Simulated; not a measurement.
# NiSr7O8, PBE: a self-consistent calculation at fixed positions

Program: an electronic-structure code (development build), plane waves with its own PAW datasets. The cell is a crystal's, with a point defect. It was generated, and needn't be a real material.

## Input

Lengths are in Å, energies in eV and positions fractional. Keys for the starting density, mixing and convergence are left out.

```yaml
crystal:
  lattice:
    - [0.0, 5.1857315, 5.1857315]
    - [5.1857315, 0.0, 5.1857315]
    - [5.1857315, 5.1857315, 0.0]
  atoms:
    - { symbol: Ni, position: [0.0, 0.0, 0.0], spin: 2.0 }
    - { symbol: Sr, position: [0.0, 0.0, 0.5] }
    - { symbol: Sr, position: [0.0, 0.5, 0.0] }
    - { symbol: Sr, position: [0.0, 0.5, 0.5] }
    - { symbol: Sr, position: [0.5, 0.0, 0.0] }
    - { symbol: Sr, position: [0.5, 0.0, 0.5] }
    - { symbol: Sr, position: [0.5, 0.5, 0.0] }
    - { symbol: Sr, position: [0.5, 0.5, 0.5] }
    - { symbol: O, position: [0.25, 0.25, 0.25] }
    - { symbol: O, position: [0.25, 0.25, 0.75] }
    - { symbol: O, position: [0.25, 0.75, 0.25] }
    - { symbol: O, position: [0.25, 0.75, 0.75] }
    - { symbol: O, position: [0.75, 0.25, 0.25] }
    - { symbol: O, position: [0.75, 0.25, 0.75] }
    - { symbol: O, position: [0.75, 0.75, 0.25] }
    - { symbol: O, position: [0.75, 0.75, 0.75] }
kpoints:
  mp_grid: { grid: [3, 3, 3], shift: [0.0, 0.0, 0.0] }
magnetization:
  spin_polarized: true
scf:
  occupations: { method: fermi_dirac }
hamiltonian:
  pseudopotentials: { kind: paw }
  xc: pbe
basis:
  ecutwfc: 420
```

## Result

- Free energy: -35206.4393 eV per cell, -2200.4025 eV per atom (its zero depends on the PAW datasets)
- Energy extrapolated to zero smearing: -35206.4323 eV per cell
- Valence electrons: 136
- k-points at the start of the run: 4
- Spin: collinear
- Total spin moment of the cell: about 2.0 μB

Electrons near each atom are the smooth valence density's integral over a sphere (radii in Å: Ni 1.38, Sr 1.40, O 0.95). The spheres may overlap, only waves up to 11 Å⁻¹ are summed, and the values aren't ionic charges. The spin moments are the program's own, from other spheres that don't overlap.

| Atom | Electrons | Spin moment, μB |
|---|---|---|
| Ni 1 | 16.65 | 1.49 |
| Sr 2 | 8.11 | 0.00 |
| Sr 3 | 8.11 | 0.00 |
| Sr 4 | 8.11 | 0.00 |
| Sr 5 | 8.11 | 0.00 |
| Sr 6 | 8.11 | 0.00 |
| Sr 7 | 8.11 | 0.00 |
| Sr 8 | 8.12 | 0.01 |
| O 9 | 5.62 | 0.00 |
| O 10 | 5.57 | 0.09 |
| O 11 | 5.57 | 0.09 |
| O 12 | 5.57 | 0.09 |
| O 13 | 5.57 | 0.09 |
| O 14 | 5.57 | 0.09 |
| O 15 | 5.57 | 0.09 |
| O 16 | 5.62 | 0.00 |

Long-wave Fourier components of the smooth valence density, as its integral over the cell times exp(-iG·r), in electrons:

| h k l | d, Å | Re | Im |
|---|---|---|---|
| 0 1 0 | 5.988 | 8.65 | 0.00 |
| 1 0 0 | 5.988 | 8.65 | 0.00 |
| 1 1 1 | 5.988 | 8.65 | 0.00 |
| 0 0 1 | 5.988 | 8.65 | 0.00 |
| 0 1 1 | 5.186 | 8.58 | 0.00 |
| 1 0 1 | 5.186 | 8.58 | 0.00 |
| 1 1 0 | 5.186 | 8.58 | 0.00 |
| 0 1 -1 | 3.667 | 8.85 | 0.00 |
| 1 0 -1 | 3.667 | 8.85 | 0.00 |
| 1 1 2 | 3.667 | 8.85 | 0.00 |
| 1 2 1 | 3.667 | 8.85 | 0.00 |
| 1 -1 0 | 3.667 | 8.85 | 0.00 |
| 2 1 1 | 3.667 | 8.85 | 0.00 |
| 0 2 1 | 3.127 | 8.79 | 0.00 |

This state isn't known to be the ground state.
